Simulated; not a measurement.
# Mn2O4, PBE +U: a self-consistent calculation at fixed positions

Program: an electronic-structure code (development build), plane waves with its own PAW datasets. The cell is a known structure type with other elements put in, at an estimated volume. It was generated, and needn't be a real material.

## Input

Lengths are in Å, energies in eV and positions fractional. Keys for the starting density, mixing and convergence are left out.

```yaml
crystal:
  lattice:
    - [4.52543899, 0.0, 0.0]
    - [0.0, 4.52543899, 0.0]
    - [0.0, 0.0, 2.97480491]
  atoms:
    - { symbol: Mn, position: [0.0, 0.0, 0.0], spin: -1.0 }
    - { symbol: Mn, position: [0.5, 0.5, 0.5], spin: -1.0 }
    - { symbol: O, position: [0.304, 0.304, 0.0] }
    - { symbol: O, position: [0.696, 0.696, 0.0] }
    - { symbol: O, position: [0.804, 0.196, 0.5] }
    - { symbol: O, position: [0.196, 0.804, 0.5] }
kpoints:
  mp_grid: { grid: [4, 4, 6], shift: [0.5, 0.5, 0.0] }
magnetization:
  spin_polarized: true
scf:
  occupations: { method: fermi_dirac }
hamiltonian:
  pseudopotentials: { kind: paw }
  xc: pbe
  hubbard:
    projectors: all-electron-ortho-atomic
    sites: [{ species: Mn, l: d, u_eff: 3.49 }]
basis:
  ecutwfc: 420
```

## Result

- Free energy: -10062.7013 eV per cell, -1677.1169 eV per atom (its zero depends on the PAW datasets)
- Valence electrons: 54
- Spin: collinear
- Total spin moment of the cell: about -6.0 μB

Electrons near each atom are the smooth valence density's integral over a sphere (radii in Å: Mn 1.40, O 0.95). The spheres may overlap, only waves up to 11 Å⁻¹ are summed, and the values aren't ionic charges. The spin moments are the program's own, from other spheres that don't overlap.

| Atom | Electrons | Spin moment, μB |
|---|---|---|
| Mn 1 | 15.25 | -2.88 |
| Mn 2 | 15.25 | -2.88 |
| O 3 | 5.67 | 0.13 |
| O 4 | 5.67 | 0.13 |
| O 5 | 5.67 | 0.13 |
| O 6 | 5.67 | 0.13 |

Long-wave Fourier components of the smooth valence density, as its integral over the cell times exp(-iG·r), in electrons:

| h k l | d, Å | Re | Im |
|---|---|---|---|
| 1 1 0 | 3.200 | 22.9 | 0.00 |
| 1 -1 0 | 3.200 | 22.9 | 0.00 |
| 0 1 1 | 2.486 | 12.8 | 0.00 |
| 0 1 -1 | 2.486 | 12.8 | 0.00 |
| 1 0 1 | 2.486 | 12.8 | 0.00 |
| 1 0 -1 | 2.486 | 12.8 | 0.00 |
| 0 2 0 | 2.263 | 5.88 | 0.00 |
| 2 0 0 | 2.263 | 5.88 | 0.00 |
| 1 1 1 | 2.179 | -12.0 | 0.00 |
| 1 1 -1 | 2.179 | -12.0 | 0.00 |
| 1 -1 1 | 2.179 | 12.0 | 0.00 |
| 1 -1 -1 | 2.179 | 12.0 | 0.00 |
| 1 2 0 | 2.024 | 7.26 | 0.00 |
| 1 -2 0 | 2.024 | -7.26 | 0.00 |

This state isn't known to be the ground state.
